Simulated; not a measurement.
# LiBr, a composed functional: a self-consistent calculation at fixed positions

Program: an electronic-structure code (development build), plane waves with its own PAW datasets. The cell is a known structure type with other elements put in, at an estimated volume. It was generated, and needn't be a real material.

## Input

Lengths are in Å, energies in eV and positions fractional. Keys for the starting density, mixing and convergence are left out.

```yaml
crystal:
  lattice:
    - [0.0, 2.673059, 2.673059]
    - [2.673059, 0.0, 2.673059]
    - [2.673059, 2.673059, 0.0]
  atoms:
    - { symbol: Li, position: [0.0, 0.0, 0.0] }
    - { symbol: Br, position: [0.5, 0.5, 0.5] }
kpoints:
  mp_grid: { grid: [4, 4, 4], shift: [0, 0, 0] }
magnetization:
  spin_polarized: false
scf:
  occupations: { method: fermi_dirac }
hamiltonian:
  pseudopotentials: { kind: paw }
  xc:
    exchange: pbe
    correlation: pbe
    exx: { coeff: 0.347, omega: 0.173 }
basis:
  ecutwfc: 420
```

## Result

The hybrid ran on the mesh above. Its free energy and density were then corrected to a 6×6×6 mesh, by adding the change that a PBE run showed between the two meshes.

- Free energy: -2993.8793 eV per cell, -1496.9397 eV per atom (its zero depends on the PAW datasets)
- Valence electrons: 10
- k-points at the start of the run: 8
- Spin: not polarised

Electrons near each atom are the smooth valence density's integral over a sphere (radii in Å: Li 1.40, Br 1.40). The spheres may overlap, only waves up to 11 Å⁻¹ are summed, and the values aren't ionic charges.

| Atom | Electrons |
|---|---|
| Li 1 | 2.64 |
| Br 2 | 6.20 |

Long-wave Fourier components of the smooth valence density, as its integral over the cell times exp(-iG·r), in electrons:

| h k l | d, Å | Re | Im |
|---|---|---|---|
| 1 1 1 | 3.087 | -1.21 | 0.00 |
| 0 1 0 | 3.087 | -1.21 | 0.00 |
| 1 0 0 | 3.087 | -1.21 | 0.00 |
| 0 0 1 | 3.087 | -1.21 | 0.00 |
| 0 1 1 | 2.673 | 3.96 | 0.00 |
| 1 0 1 | 2.673 | 3.96 | 0.00 |
| 1 1 0 | 2.673 | 3.96 | 0.00 |
| 1 1 2 | 1.890 | 1.94 | 0.00 |
| 1 2 1 | 1.890 | 1.94 | 0.00 |
| 1 -1 0 | 1.890 | 1.94 | 0.00 |
| 2 1 1 | 1.890 | 1.94 | 0.00 |
| 0 1 -1 | 1.890 | 1.94 | 0.00 |
| 1 0 -1 | 1.890 | 1.94 | 0.00 |
| 0 2 1 | 1.612 | 1.32 | 0.00 |

This state isn't known to be the ground state.
